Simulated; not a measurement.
# Mg2Si2Ce, r2SCAN: a self-consistent calculation at fixed positions

Program: an electronic-structure code (development build), plane waves with its own PAW datasets. The cell is disordered. It was generated, and needn't be a real material.

## Input

Lengths are in Å, energies in eV and positions fractional. Keys for the starting density, mixing and convergence are left out.

```yaml
crystal:
  lattice:
    - [4.648071, 1.264785, 0.404776]
    - [0.122177, 3.868585, 0.401299]
    - [-0.387956, -0.955795, 5.723011]
  atoms:
    - { symbol: Mg, position: [0.253544, 0.411893, 0.091789] }
    - { symbol: Mg, position: [0.68018, 0.749946, 0.167064] }
    - { symbol: Si, position: [0.080355, 0.998749, 0.327612] }
    - { symbol: Si, position: [0.174706, 0.486131, 0.546701] }
    - { symbol: Ce, position: [0.765009, 0.178849, 0.75557] }
kpoints:
  mp_grid: { grid: [4, 5, 3], shift: [0.5, 0.0, 0.5] }
magnetization:
  spin_polarized: false
scf:
  occupations: { method: fermi_dirac }
  lower_state_search: standard
hamiltonian:
  pseudopotentials: { kind: paw }
  xc: r2scan
basis:
  ecutwfc: 500
```

## Result

- Free energy: -11719.6115 eV per cell, -2343.9223 eV per atom (its zero depends on the PAW datasets)
- Energy extrapolated to zero smearing: -11719.5066 eV per cell
- Valence electrons: 40
- k-points at the start of the run: 30
- Spin: not polarised

Electrons near each atom are the smooth valence density's integral over a sphere (radii in Å: Mg 1.40, Si 1.40, Ce 1.40). The spheres may overlap, only waves up to 11 Å⁻¹ are summed, and the values aren't ionic charges.

| Atom | Electrons |
|---|---|
| Mg 1 | 9.26 |
| Mg 2 | 9.12 |
| Si 3 | 3.64 |
| Si 4 | 3.50 |
| Ce 5 | 9.41 |

Long-wave Fourier components of the smooth valence density, as its integral over the cell times exp(-iG·r), in electrons:

| h k l | d, Å | Re | Im |
|---|---|---|---|
| 0 0 1 | 5.803 | 8.08 | -5.23 |
| 1 0 0 | 4.613 | 0.22 | 3.61 |
| 0 1 0 | 3.707 | -4.00 | -2.06 |
| 1 0 -1 | 3.622 | 1.17 | -3.30 |
| 1 0 1 | 3.601 | -7.61 | 1.51 |
| 1 1 0 | 3.432 | -4.82 | 5.84 |
| 0 1 -1 | 3.212 | -13.3 | -3.51 |
| 0 1 1 | 3.043 | 3.82 | 4.35 |
| 1 1 -1 | 3.034 | -4.47 | -7.76 |
| 0 0 2 | 2.902 | -4.60 | -12.0 |
| 1 1 1 | 2.880 | -7.29 | 13.3 |
| 1 -1 0 | 2.543 | 6.97 | 10.1 |
| 1 0 -2 | 2.463 | 2.07 | -11.3 |
| 1 0 2 | 2.450 | -0.14 | -5.93 |

This state isn't known to be the ground state.
